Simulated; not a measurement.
# Ga2F2Co2Sb2, r2SCAN: a self-consistent calculation at fixed positions

Program: an electronic-structure code (development build), plane waves with its own PAW datasets. The cell is a known structure type with other elements put in, at an estimated volume. It was generated, and needn't be a real material.

## Input

Lengths are in Å, energies in eV and positions fractional. Keys for the starting density, mixing and convergence are left out.

```yaml
crystal:
  lattice:
    - [4.02328428, 0.0, 0.0]
    - [0.0, 4.02328428, 0.0]
    - [0.0, 0.0, 8.86440447]
  atoms:
    - { symbol: Ga, position: [0.75, 0.75, 0.35079] }
    - { symbol: Ga, position: [0.25, 0.25, 0.64921] }
    - { symbol: F, position: [0.25, 0.75, 0.5] }
    - { symbol: F, position: [0.75, 0.25, 0.5] }
    - { symbol: Co, position: [0.25, 0.75, 0.0] }
    - { symbol: Co, position: [0.75, 0.25, 0.0] }
    - { symbol: Sb, position: [0.25, 0.25, 0.16604] }
    - { symbol: Sb, position: [0.75, 0.75, 0.83396] }
kpoints:
  mp_grid: { grid: [5, 5, 2], shift: [0.0, 0.0, 0.5] }
magnetization:
  spin_polarized: true
scf:
  occupations: { method: fermi_dirac }
hamiltonian:
  pseudopotentials: { kind: paw }
  xc: r2scan
basis:
  ecutwfc: 500
```

## Result

- Free energy: -32460.0564 eV per cell, -4057.5070 eV per atom (its zero depends on the PAW datasets)
- Energy extrapolated to zero smearing: -32459.9995 eV per cell
- Valence electrons: 104
- k-points at the start of the run: 25 (the crystal's symmetry wasn't imposed)
- Spin: collinear
- Total spin moment of the cell: about 0.0 μB

Electrons near each atom are the smooth valence density's integral over a sphere (radii in Å: Ga 1.40, F 0.96, Co 1.39, Sb 1.40). The spheres may overlap, only waves up to 11 Å⁻¹ are summed, and the values aren't ionic charges. The spin moments are the program's own, from other spheres that don't overlap.

| Atom | Electrons | Spin moment, μB |
|---|---|---|
| Ga 1 | 11.53 | 0.00 |
| Ga 2 | 11.53 | 0.00 |
| F 3 | 6.67 | 0.00 |
| F 4 | 6.67 | 0.00 |
| Co 5 | 16.74 | -1.20 |
| Co 6 | 16.74 | 1.20 |
| Sb 7 | 13.30 | 0.00 |
| Sb 8 | 13.30 | 0.00 |

Long-wave Fourier components of the smooth valence density, as its integral over the cell times exp(-iG·r), in electrons:

| h k l | d, Å | Re | Im |
|---|---|---|---|
| 0 0 1 | 8.864 | 18.5 | 0.00 |
| 0 0 2 | 4.432 | 24.2 | 0.00 |
| 0 1 1 | 3.664 | -1.65 | 0.00 |
| 0 1 -1 | 3.664 | 1.65 | 0.00 |
| 1 0 1 | 3.664 | -1.65 | 0.00 |
| 1 0 -1 | 3.664 | 1.65 | 0.00 |
| 0 1 2 | 2.979 | -32.4 | 0.00 |
| 0 1 -2 | 2.979 | 32.4 | 0.00 |
| 1 0 2 | 2.979 | -32.4 | 0.00 |
| 1 0 -2 | 2.979 | 32.4 | 0.00 |
| 0 0 3 | 2.955 | 13.6 | 0.00 |
| 1 1 0 | 2.845 | 0.64 | 0.00 |
| 1 -1 0 | 2.845 | -0.64 | 0.00 |
| 1 1 1 | 2.709 | 15.3 | 0.00 |

This state isn't known to be the ground state.
